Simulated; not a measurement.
# B2Fe4O6, r2SCAN +U: a self-consistent calculation at fixed positions

Program: an electronic-structure code (development build), plane waves with its own PAW datasets. The cell is a known structure type with other elements put in, at an estimated volume. It was generated, and needn't be a real material.

## Input

Lengths are in Å, energies in eV and positions fractional. Keys for the starting density, mixing and convergence are left out.

```yaml
crystal:
  lattice:
    - [4.57150018, 1.82784992, 1.48062161]
    - [0.0, -3.65569984, 0.0]
    - [-4.57150018, -1.82784992, 4.44186286]
  atoms:
    - { symbol: B, position: [0.25, 0.0, 0.25] }
    - { symbol: B, position: [0.75, 0.0, 0.75] }
    - { symbol: Fe, position: [0.28245, 0.6883, 0.90585] }
    - { symbol: Fe, position: [0.78245, 0.6883, 0.40585] }
    - { symbol: Fe, position: [0.21755, 0.3117, 0.59415] }
    - { symbol: Fe, position: [0.71755, 0.3117, 0.09415] }
    - { symbol: O, position: [0.3045, 0.203, 0.8985] }
    - { symbol: O, position: [0.8045, 0.203, 0.3985] }
    - { symbol: O, position: [0.1955, 0.797, 0.6015] }
    - { symbol: O, position: [0.6955, 0.797, 0.1015] }
    - { symbol: O, position: [0.0, 0.5, 0.0] }
    - { symbol: O, position: [0.5, 0.5, 0.5] }
kpoints:
  mp_grid: { grid: [4, 5, 3], shift: [0.0, 0.0, 0.0] }
magnetization:
  spin_polarized: true
scf:
  occupations: { method: fermi_dirac, width: 0.1248 }
hamiltonian:
  pseudopotentials: { kind: paw }
  xc: r2scan
  hubbard:
    projectors: all-electron-ortho-atomic
    sites: [{ species: Fe, l: d, u_eff: 6.32 }]
basis:
  ecutwfc: 500
```

## Result

- Free energy: -21638.0281 eV per cell, -1803.1690 eV per atom (its zero depends on the PAW datasets)
- Energy extrapolated to zero smearing: -21638.0091 eV per cell
- Valence electrons: 106
- k-points at the start of the run: 31 (the crystal's symmetry wasn't imposed)
- Spin: collinear
- Total spin moment of the cell: about 1.3 μB

Electrons near each atom are the smooth valence density's integral over a sphere (radii in Å: B 1.15, Fe 1.40, O 0.95). The spheres may overlap, only waves up to 11 Å⁻¹ are summed, and the values aren't ionic charges. The spin moments are the program's own, from other spheres that don't overlap.

| Atom | Electrons | Spin moment, μB |
|---|---|---|
| B 1 | 2.06 | -0.05 |
| B 2 | 2.05 | 0.03 |
| Fe 3 | 18.14 | -2.83 |
| Fe 4 | 18.14 | 2.83 |
| Fe 5 | 18.14 | -2.82 |
| Fe 6 | 17.94 | 3.62 |
| O 7 | 6.09 | 0.09 |
| O 8 | 6.09 | 0.06 |
| O 9 | 6.09 | 0.03 |
| O 10 | 6.12 | 0.16 |
| O 11 | 5.91 | 0.09 |
| O 12 | 5.90 | 0.00 |

Long-wave Fourier components of the smooth valence density, as its integral over the cell times exp(-iG·r), in electrons:

| h k l | d, Å | Re | Im |
|---|---|---|---|
| 0 0 1 | 5.634 | -0.10 | 0.06 |
| 1 0 -1 | 4.572 | -41.5 | -0.11 |
| 1 0 0 | 4.248 | 0.03 | -0.17 |
| 0 1 0 | 3.394 | -19.4 | 0.16 |
| 1 -1 -1 | 3.394 | -19.4 | 0.16 |
| 1 0 -2 | 3.112 | 0.17 | -0.05 |
| 0 1 1 | 3.067 | 0.14 | 0.06 |
| 1 -1 0 | 3.067 | 0.14 | 0.06 |
| 1 0 1 | 2.817 | 28.1 | -0.09 |
| 0 0 2 | 2.817 | 28.1 | 0.08 |
| 0 1 -1 | 2.771 | -0.01 | 0.17 |
| 1 -1 -2 | 2.771 | -0.01 | 0.17 |
| 2 0 -1 | 2.390 | 0.17 | 0.17 |
| 1 1 0 | 2.369 | -0.18 | 0.03 |

This state isn't known to be the ground state.
